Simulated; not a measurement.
# S2Sn, r2SCAN: a self-consistent calculation at fixed positions

Program: an electronic-structure code (development build), plane waves with its own PAW datasets. The cell matches entry 7038072 of the Crystallography Open Database, at 1.004 times its volume per atom.

## Input

Lengths are in Å, energies in eV and positions fractional. Keys for the starting density, mixing and convergence are left out.

```yaml
crystal:
  lattice:
    - [3.55049066, 0.0, 0.0]
    - [-1.77524533, 3.07481203, 0.0]
    - [0.0, 0.0, 5.26439977]
  atoms:
    - { symbol: S, position: [0.3333, 0.6667, 0.2738] }
    - { symbol: S, position: [0.6667, 0.3333, 0.7262] }
    - { symbol: Sn, position: [0.0, 0.0, 0.0] }
kpoints:
  mp_grid: { grid: [6, 6, 4], shift: [0.0, 0.0, 0.5] }
magnetization:
  spin_polarized: false
scf:
  occupations: { method: fermi_dirac, width: 0.0218 }
  lower_state_search: "off"
hamiltonian:
  pseudopotentials: { kind: paw }
  xc: r2scan
basis:
  ecutwfc: 500
```

## Result

- Free energy: -7851.3331 eV per cell, -2617.1110 eV per atom (its zero depends on the PAW datasets)
- Energy extrapolated to zero smearing: -7851.3331 eV per cell
- Valence electrons: 26
- k-points at the start of the run: 42
- Spin: not polarised

Electrons near each atom are the smooth valence density's integral over a sphere (radii in Å: S 1.32, Sn 1.40). The spheres may overlap, only waves up to 11 Å⁻¹ are summed, and the values aren't ionic charges.

| Atom | Electrons |
|---|---|
| S 1 | 5.45 |
| S 2 | 5.45 |
| Sn 3 | 12.40 |

Long-wave Fourier components of the smooth valence density, as its integral over the cell times exp(-iG·r), in electrons:

| h k l | d, Å | Re | Im |
|---|---|---|---|
| 0 0 1 | 5.264 | 9.90 | 0.00 |
| 1 -1 0 | 3.075 | 5.49 | 0.00 |
| 0 1 0 | 3.075 | 5.50 | 0.00 |
| 1 0 0 | 3.075 | 5.50 | 0.00 |
| 1 -1 1 | 2.655 | 11.1 | 0.00 |
| 1 -1 -1 | 2.655 | 3.92 | 0.00 |
| 0 1 1 | 2.655 | 11.1 | 0.00 |
| 0 1 -1 | 2.655 | 3.92 | 0.00 |
| 1 0 1 | 2.655 | 3.92 | 0.00 |
| 1 0 -1 | 2.655 | 11.1 | 0.00 |
| 0 0 2 | 2.632 | 3.32 | 0.00 |
| 1 -1 2 | 2.000 | 5.75 | 0.00 |
| 1 -1 -2 | 2.000 | 6.32 | 0.00 |
| 0 1 2 | 2.000 | 5.75 | 0.00 |

This state isn't known to be the ground state.
